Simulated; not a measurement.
# HgPb5Sr4, LDA: a self-consistent calculation at fixed positions

Program: an electronic-structure code (development build), plane waves with its own PAW datasets. The cell is a crystal's, with a point defect. It was generated, and needn't be a real material.

## Input

Lengths are in Å, energies in eV and positions fractional. Keys for the starting density, mixing and convergence are left out.

```yaml
crystal:
  lattice:
    - [8.070483, 0.079343, 0.077875]
    - [0.079343, 8.16935, 0.145236]
    - [0.045448, 0.08476, 4.856718]
  atoms:
    - { symbol: Hg, position: [0.368477, 0.862513, 0.501722] }
    - { symbol: Pb, position: [0.126998, 0.388058, 0.474528] }
    - { symbol: Pb, position: [0.617463, 0.141733, 0.483834] }
    - { symbol: Pb, position: [0.869539, 0.625493, 0.519529] }
    - { symbol: Pb, position: [0.006518, 0.998269, 0.528688] }
    - { symbol: Pb, position: [0.506841, 0.514394, 0.510512] }
    - { symbol: Sr, position: [0.176475, 0.687645, 0.990491] }
    - { symbol: Sr, position: [0.325799, 0.165447, 0.006425] }
    - { symbol: Sr, position: [0.829658, 0.320016, 0.003913] }
    - { symbol: Sr, position: [0.669925, 0.817247, 0.98403] }
kpoints:
  mp_grid: { grid: [3, 3, 4], shift: [0.0, 0.5, 0.5] }
magnetization:
  spin_polarized: false
scf:
  occupations: { method: fermi_dirac }
  lower_state_search: "off"
hamiltonian:
  pseudopotentials: { kind: paw }
  xc: lda
basis:
  ecutwfc: 420
```

## Result

- Free energy: -85316.6051 eV per cell, -8531.6605 eV per atom (its zero depends on the PAW datasets)
- Energy extrapolated to zero smearing: -85316.5014 eV per cell
- Valence electrons: 130
- k-points at the start of the run: 18
- Spin: not polarised

Electrons near each atom are the smooth valence density's integral over a sphere (radii in Å: Hg 1.40, Pb 1.40, Sr 1.40). The spheres may overlap, only waves up to 11 Å⁻¹ are summed, and the values aren't ionic charges.

| Atom | Electrons |
|---|---|
| Hg 1 | 18.66 |
| Pb 2 | 12.19 |
| Pb 3 | 12.15 |
| Pb 4 | 12.22 |
| Pb 5 | 12.03 |
| Pb 6 | 12.06 |
| Sr 7 | 8.05 |
| Sr 8 | 8.03 |
| Sr 9 | 8.05 |
| Sr 10 | 8.04 |

Long-wave Fourier components of the smooth valence density, as its integral over the cell times exp(-iG·r), in electrons:

| h k l | d, Å | Re | Im |
|---|---|---|---|
| 0 1 0 | 8.165 | 2.44 | 6.96 |
| 1 0 0 | 8.068 | -4.59 | -5.19 |
| 1 1 0 | 5.794 | -3.12 | -8.32 |
| 1 -1 0 | 5.685 | -12.7 | -1.60 |
| 0 0 1 | 4.854 | -41.8 | 1.99 |
| 0 1 1 | 4.238 | -5.32 | -4.40 |
| 1 0 1 | 4.194 | 2.83 | 5.75 |
| 1 0 -1 | 4.126 | 5.78 | 3.00 |
| 0 1 -1 | 4.110 | 2.97 | -6.35 |
| 0 2 0 | 4.082 | 0.94 | 3.49 |
| 2 0 0 | 4.034 | 4.19 | 3.95 |
| 1 1 1 | 3.793 | -5.54 | 7.60 |
| 1 -1 -1 | 3.712 | -1.01 | -2.54 |
| 1 -1 1 | 3.671 | 2.72 | 3.68 |

This state isn't known to be the ground state.
